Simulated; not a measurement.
# MnBi2Te4, PBE: a self-consistent calculation at fixed positions

Program: an electronic-structure code (development build), plane waves with its own PAW datasets. The cell matches entry 7210230 of the Crystallography Open Database, at 1.034 times its volume per atom.

## Input

Lengths are in Å, energies in eV and positions fractional. Keys for the starting density, mixing and convergence are left out.

```yaml
crystal:
  lattice:
    - [2.190977, 3.794879, 0.0]
    - [-2.190977, 3.794879, 0.0]
    - [0.0, -2.529919, 13.788609]
  atoms:
    - { symbol: Mn, position: [0.0, 0.0, 0.0] }
    - { symbol: Bi, position: [0.4249, 0.4249, 0.2747] }
    - { symbol: Bi, position: [0.5751, 0.5751, 0.7253] }
    - { symbol: Te, position: [0.1333, 0.1333, 0.3999] }
    - { symbol: Te, position: [0.8667, 0.8667, 0.6001] }
    - { symbol: Te, position: [0.2944, 0.2944, 0.8832] }
    - { symbol: Te, position: [0.7056, 0.7056, 0.1168] }
kpoints:
  mp_grid: { grid: [5, 5, 2], shift: [0.0, 0.0, 0.5] }
magnetization:
  spin_polarized: false
scf:
  occupations: { method: gaussian, width: 0.0273 }
  lower_state_search: "off"
hamiltonian:
  pseudopotentials: { kind: paw }
  xc: pbe
basis:
  ecutwfc: 420
```

## Result

- Free energy: -56610.2823 eV per cell, -8087.1832 eV per atom (its zero depends on the PAW datasets)
- Energy extrapolated to zero smearing: -56610.2752 eV per cell
- Valence electrons: 109
- k-points at the start of the run: 15
- Spin: not polarised

Electrons near each atom are the smooth valence density's integral over a sphere (radii in Å: Mn 1.40, Bi 1.40, Te 1.40). The spheres may overlap, only waves up to 11 Å⁻¹ are summed, and the values aren't ionic charges.

| Atom | Electrons |
|---|---|
| Mn 1 | 13.92 |
| Bi 2 | 12.66 |
| Bi 3 | 12.66 |
| Te 4 | 14.04 |
| Te 5 | 14.04 |
| Te 6 | 14.02 |
| Te 7 | 14.02 |

Long-wave Fourier components of the smooth valence density, as its integral over the cell times exp(-iG·r), in electrons:

| h k l | d, Å | Re | Im |
|---|---|---|---|
| 0 0 1 | 13.789 | 8.22 | 0.00 |
| 0 0 2 | 6.894 | 0.93 | 0.00 |
| 0 0 3 | 4.596 | 15.5 | 0.00 |
| 0 1 0 | 3.779 | 3.31 | 0.00 |
| 1 0 0 | 3.779 | 3.31 | 0.00 |
| 1 1 -1 | 3.779 | 3.31 | 0.00 |
| 0 1 -1 | 3.733 | 1.77 | 0.00 |
| 1 0 -1 | 3.733 | 1.77 | 0.00 |
| 1 1 0 | 3.733 | 1.77 | 0.00 |
| 0 1 1 | 3.563 | -5.92 | 0.00 |
| 1 0 1 | 3.563 | -5.92 | 0.00 |
| 1 1 -2 | 3.563 | -5.93 | 0.00 |
| 0 1 -2 | 3.449 | -7.26 | 0.00 |
| 1 0 -2 | 3.449 | -7.26 | 0.00 |

This state isn't known to be the ground state.
